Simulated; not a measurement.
# Nb2S4Cs4, PBEsol with spin-orbit coupling: a self-consistent calculation at fixed positions

Program: an electronic-structure code (development build), plane waves with its own PAW datasets. The cell is a known structure type with other elements put in, then strained and with its atoms displaced. It was generated, and needn't be a real material.

## Input

Lengths are in Å, energies in eV and positions fractional. Keys for the starting density, mixing and convergence are left out.

```yaml
crystal:
  lattice:
    - [0.002058, -0.000511, 6.526227]
    - [7.725412, 0.002544, 0.002435]
    - [3.863987, 7.016125, -3.262445]
  atoms:
    - { symbol: Nb, position: [0.276416, 0.009629, 0.009524] }
    - { symbol: Nb, position: [0.774899, 0.023207, 0.013745] }
    - { symbol: S, position: [0.912659, 0.269564, 0.797707] }
    - { symbol: S, position: [0.074078, 0.720187, 0.202786] }
    - { symbol: S, position: [0.611235, 0.063001, 0.19638] }
    - { symbol: S, position: [0.399403, 0.926718, 0.802259] }
    - { symbol: Cs, position: [0.155886, 0.196534, 0.30683] }
    - { symbol: Cs, position: [0.833425, 0.815023, 0.692145] }
    - { symbol: Cs, position: [0.34013, 0.490745, 0.69593] }
    - { symbol: Cs, position: [0.637167, 0.511273, 0.304762] }
kpoints:
  mp_grid: { grid: [3, 3, 3], shift: [0.0, 0.0, 0.0] }
magnetization:
  noncollinear: true
  spin_orbit: true
scf:
  occupations: { method: fermi_dirac }
hamiltonian:
  pseudopotentials: { kind: paw_fr }
  xc: pbesol
basis:
  ecutwfc: 420
```

## Result

- Free energy: -34900.1170 eV per cell, -3490.0117 eV per atom (its zero depends on the PAW datasets)
- Energy extrapolated to zero smearing: -34899.9955 eV per cell
- Valence electrons: 86
- k-points at the start of the run: 14
- Spin: spinor wavefunctions, with every site's spin moment under 0.01 μB

Electrons near each atom are the smooth valence density's integral over a sphere (radii in Å: Nb 1.40, S 1.32, Cs 1.40). The spheres may overlap, only waves up to 11 Å⁻¹ are summed, and the values aren't ionic charges.

| Atom | Electrons |
|---|---|
| Nb 1 | 11.32 |
| Nb 2 | 11.38 |
| S 3 | 5.34 |
| S 4 | 5.26 |
| S 5 | 5.51 |
| S 6 | 5.24 |
| Cs 7 | 6.69 |
| Cs 8 | 6.68 |
| Cs 9 | 6.69 |
| Cs 10 | 6.69 |

Long-wave Fourier components of the smooth valence density, as its integral over the cell times exp(-iG·r), in electrons:

| h k l | d, Å | Re | Im |
|---|---|---|---|
| 0 0 1 | 7.015 | 19.5 | -1.63 |
| 0 1 1 | 6.769 | 22.2 | -3.23 |
| 0 1 0 | 6.765 | 21.4 | -2.12 |
| 1 0 -1 | 5.918 | -0.92 | 0.43 |
| 1 0 0 | 5.917 | -0.06 | 0.27 |
| 1 1 0 | 4.987 | -0.99 | 0.44 |
| 1 -1 -1 | 4.984 | -1.07 | 0.45 |
| 1 1 1 | 4.065 | -0.21 | -0.39 |
| 1 1 -1 | 4.064 | 1.22 | -0.13 |
| 1 -1 -2 | 4.064 | -4.06 | -1.54 |
| 1 -1 0 | 4.062 | 2.04 | 1.66 |
| 0 1 2 | 4.002 | 24.6 | -4.68 |
| 0 1 -1 | 3.999 | 24.5 | -0.94 |
| 0 2 1 | 3.863 | 0.73 | -4.93 |

This state isn't known to be the ground state.
